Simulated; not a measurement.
# Br6B2, PBE: a self-consistent calculation at fixed positions

Program: an electronic-structure code (development build), plane waves with its own PAW datasets. The cell is a known structure type with other elements put in, at an estimated volume. It was generated, and needn't be a real material.

## Input

Lengths are in Å, energies in eV and positions fractional. Keys for the starting density, mixing and convergence are left out.

```yaml
crystal:
  lattice:
    - [3.245246, 5.620927, 0.0]
    - [-3.245246, 5.620927, 0.0]
    - [0.0, 0.0, 6.992225]
  atoms:
    - { symbol: Br, position: [0.0455, 0.3308, 0.25] }
    - { symbol: Br, position: [0.6692, 0.3763, 0.75] }
    - { symbol: Br, position: [0.6237, 0.0455, 0.25] }
    - { symbol: Br, position: [0.9545, 0.6692, 0.75] }
    - { symbol: Br, position: [0.3308, 0.6237, 0.25] }
    - { symbol: Br, position: [0.3763, 0.9545, 0.75] }
    - { symbol: B, position: [0.3333, 0.3334, 0.25] }
    - { symbol: B, position: [0.6666, 0.6667, 0.75] }
kpoints:
  mp_grid: { grid: [3, 3, 3], shift: [0.0, 0.0, 0.0] }
magnetization:
  spin_polarized: false
scf:
  occupations: { method: cold, width: 0.0144 }
  lower_state_search: "off"
hamiltonian:
  pseudopotentials: { kind: paw }
  xc: pbe
basis:
  ecutwfc: 420
```

## Result

- Free energy: -17014.8979 eV per cell, -2126.8622 eV per atom (its zero depends on the PAW datasets)
- Energy extrapolated to zero smearing: -17014.8979 eV per cell
- Valence electrons: 48
- k-points at the start of the run: 10
- Spin: not polarised

Electrons near each atom are the smooth valence density's integral over a sphere (radii in Å: Br 1.40, B 1.15). The spheres may overlap, only waves up to 11 Å⁻¹ are summed, and the values aren't ionic charges.

| Atom | Electrons |
|---|---|
| Br 1 | 6.22 |
| Br 2 | 6.22 |
| Br 3 | 6.22 |
| Br 4 | 6.22 |
| Br 5 | 6.22 |
| Br 6 | 6.22 |
| B 7 | 3.22 |
| B 8 | 3.22 |

Long-wave Fourier components of the smooth valence density, as its integral over the cell times exp(-iG·r), in electrons:

| h k l | d, Å | Re | Im |
|---|---|---|---|
| 0 1 0 | 5.621 | -4.84 | 0.00 |
| 1 0 0 | 5.621 | -4.84 | 0.00 |
| 1 1 0 | 5.621 | -4.84 | 0.00 |
| 0 1 1 | 4.381 | -7.52 | 0.00 |
| 0 1 -1 | 4.381 | 7.52 | 0.00 |
| 1 0 1 | 4.381 | -7.52 | 0.00 |
| 1 0 -1 | 4.381 | 7.52 | 0.00 |
| 1 1 1 | 4.381 | 7.52 | 0.00 |
| 1 1 -1 | 4.381 | -7.52 | 0.00 |
| 0 0 2 | 3.496 | -24.7 | 0.00 |
| 1 -1 0 | 3.245 | -6.11 | 0.00 |
| 1 2 0 | 3.245 | -6.11 | 0.00 |
| 2 1 0 | 3.245 | -6.11 | 0.00 |
| 0 1 2 | 2.969 | 2.66 | 0.00 |

This state isn't known to be the ground state.
